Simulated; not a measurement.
# CaAl2Ge2, PBE: a self-consistent calculation at fixed positions

Program: an electronic-structure code (development build), plane waves with its own PAW datasets. The cell is disordered. It was generated, and needn't be a real material.

## Input

Lengths are in Å, energies in eV and positions fractional. Keys for the starting density, mixing and convergence are left out.

```yaml
crystal:
  lattice:
    - [4.868106, 0.160669, -0.27794]
    - [0.315411, 4.890508, 1.050397]
    - [-0.118435, -0.229945, 4.736694]
  atoms:
    - { symbol: Ca, position: [0.833569, 0.146382, 0.364384] }
    - { symbol: Al, position: [0.818472, 0.601619, 0.784748] }
    - { symbol: Al, position: [0.217297, 0.625527, 0.415473] }
    - { symbol: Ge, position: [0.349958, 0.408654, 0.960086] }
    - { symbol: Ge, position: [0.209057, 0.929976, 0.899545] }
kpoints:
  mp_grid: { grid: [4, 4, 4], shift: [0.0, 0.0, 0.5] }
magnetization:
  spin_polarized: false
scf:
  occupations: { method: fermi_dirac, width: 0.0173 }
  lower_state_search: "off"
hamiltonian:
  pseudopotentials: { kind: paw }
  xc: pbe
basis:
  ecutwfc: 420
```

## Result

- Free energy: -11481.8003 eV per cell, -2296.3601 eV per atom (its zero depends on the PAW datasets)
- Energy extrapolated to zero smearing: -11481.7988 eV per cell
- Valence electrons: 44
- k-points at the start of the run: 32
- Spin: not polarised

Electrons near each atom are the smooth valence density's integral over a sphere (radii in Å: Ca 1.40, Al 1.40, Ge 1.40). The spheres may overlap, only waves up to 11 Å⁻¹ are summed, and the values aren't ionic charges.

| Atom | Electrons |
|---|---|
| Ca 1 | 8.44 |
| Al 2 | 1.97 |
| Al 3 | 2.04 |
| Ge 4 | 13.07 |
| Ge 5 | 12.96 |

Long-wave Fourier components of the smooth valence density, as its integral over the cell times exp(-iG·r), in electrons:

| h k l | d, Å | Re | Im |
|---|---|---|---|
| 0 1 0 | 4.923 | 2.95 | -5.32 |
| 1 0 0 | 4.838 | 0.90 | -14.7 |
| 0 0 1 | 4.660 | 14.9 | 4.92 |
| 0 1 1 | 3.711 | -8.43 | 1.09 |
| 1 1 0 | 3.633 | 13.6 | 3.67 |
| 1 0 -1 | 3.534 | -17.1 | -17.1 |
| 1 -1 0 | 3.293 | 4.97 | -1.24 |
| 1 0 1 | 3.203 | 4.97 | -20.3 |
| 0 1 -1 | 3.131 | 1.86 | 0.49 |
| 1 -1 -1 | 2.951 | -0.08 | -10.9 |
| 1 1 1 | 2.938 | 4.46 | 1.69 |
| 1 1 -1 | 2.798 | -0.90 | 3.22 |
| 1 -1 1 | 2.487 | 15.2 | -4.17 |
| 0 2 0 | 2.462 | 7.75 | 9.76 |

This state isn't known to be the ground state.
